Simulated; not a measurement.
# Fe2Ni4S8, PBE +U: a self-consistent calculation at fixed positions

Program: an electronic-structure code (development build), plane waves with its own PAW datasets. The cell is a slab in vacuum. It was generated, and needn't be a real material.

## Input

Lengths are in Å, energies in eV and positions fractional. Keys for the starting density, mixing and convergence are left out.

```yaml
crystal:
  lattice:
    - [6.779855, 0.0, 0.0]
    - [0.299062, 6.893194, 0.0]
    - [0.0, 0.0, 20.74942178]
  atoms:
    - { symbol: Fe, position: [0.944561, 0.317194, 0.47065668], spin: 4.0 }
    - { symbol: Fe, position: [0.46426, 0.325887, 0.59035003], spin: 4.0 }
    - { symbol: Ni, position: [0.437617, 0.570433, 0.4197336], spin: -2.0 }
    - { symbol: Ni, position: [0.429791, 0.075991, 0.41537075], spin: -2.0 }
    - { symbol: Ni, position: [0.698091, 0.825511, 0.53112246], spin: -2.0 }
    - { symbol: Ni, position: [0.192063, 0.823465, 0.53578431], spin: -2.0 }
    - { symbol: S, position: [0.950213, 0.575845, 0.53889097] }
    - { symbol: S, position: [0.450232, 0.572811, 0.52413557] }
    - { symbol: S, position: [0.653217, 0.332895, 0.41391791] }
    - { symbol: S, position: [0.668932, 0.824895, 0.4270046] }
    - { symbol: S, position: [0.946799, 0.045325, 0.53979543] }
    - { symbol: S, position: [0.439711, 0.056215, 0.53059206] }
    - { symbol: S, position: [0.202489, 0.309474, 0.40964997] }
    - { symbol: S, position: [0.203696, 0.816752, 0.41759528] }
kpoints:
  mp_grid: { grid: [3, 3, 1], shift: [0.0, 0.0, 0.0] }
magnetization:
  spin_polarized: true
scf:
  occupations: { method: fermi_dirac }
  lower_state_search: "off"
hamiltonian:
  pseudopotentials: { kind: paw }
  xc: pbe
  hubbard: { projectors: atomic, sites: [{ species: Ni, l: d, u_eff: 3.22 }] }
efield:
  axis: 3
  dipole_correction: true
  amplitude: -0.226
basis:
  ecutwfc: 420
```

## Result

- Free energy: -39530.5040 eV per cell, -2823.6074 eV per atom (its zero depends on the PAW datasets)
- Energy extrapolated to zero smearing: -39530.3538 eV per cell
- Valence electrons: 152
- k-points at the start of the run: 5
- Spin: collinear
- Total spin moment of the cell: about 2.9 μB

Electrons near each atom are the smooth valence density's integral over a sphere (radii in Å: Fe 1.40, Ni 1.38, S 1.32). The spheres may overlap, only waves up to 11 Å⁻¹ are summed, and the values aren't ionic charges. The spin moments are the program's own, from other spheres that don't overlap.

| Atom | Electrons | Spin moment, μB |
|---|---|---|
| Fe 1 | 15.63 | 2.84 |
| Fe 2 | 15.27 | 2.82 |
| Ni 3 | 17.91 | -0.62 |
| Ni 4 | 17.67 | -0.83 |
| Ni 5 | 17.74 | -0.83 |
| Ni 6 | 17.58 | -0.94 |
| S 7 | 5.27 | 0.05 |
| S 8 | 5.46 | -0.02 |
| S 9 | 5.36 | -0.01 |
| S 10 | 5.24 | -0.02 |
| S 11 | 5.32 | 0.02 |
| S 12 | 5.38 | -0.04 |
| S 13 | 5.39 | 0.01 |
| S 14 | 5.16 | -0.04 |

Long-wave Fourier components of the smooth valence density, as its integral over the cell times exp(-iG·r), in electrons:

| h k l | d, Å | Re | Im |
|---|---|---|---|
| 0 0 1 | 20.749 | -138 | -11.5 |
| 0 0 2 | 10.375 | 102 | 17.5 |
| 0 0 3 | 6.917 | -55.3 | -15.2 |
| 0 1 0 | 6.893 | 2.73 | 4.52 |
| 1 0 0 | 6.774 | -32.7 | -12.9 |
| 0 1 1 | 6.542 | -6.39 | -5.45 |
| 0 1 -1 | 6.542 | -0.51 | -7.60 |
| 1 0 1 | 6.439 | 21.8 | 17.3 |
| 1 0 -1 | 6.439 | 31.3 | 3.17 |
| 0 1 2 | 5.741 | 12.1 | 8.52 |
| 0 1 -2 | 5.741 | -1.58 | 14.5 |
| 1 0 2 | 5.672 | -2.51 | -15.3 |
| 1 0 -2 | 5.672 | -17.9 | 8.77 |
| 0 0 4 | 5.187 | 10.7 | 5.00 |

This state isn't known to be the ground state.
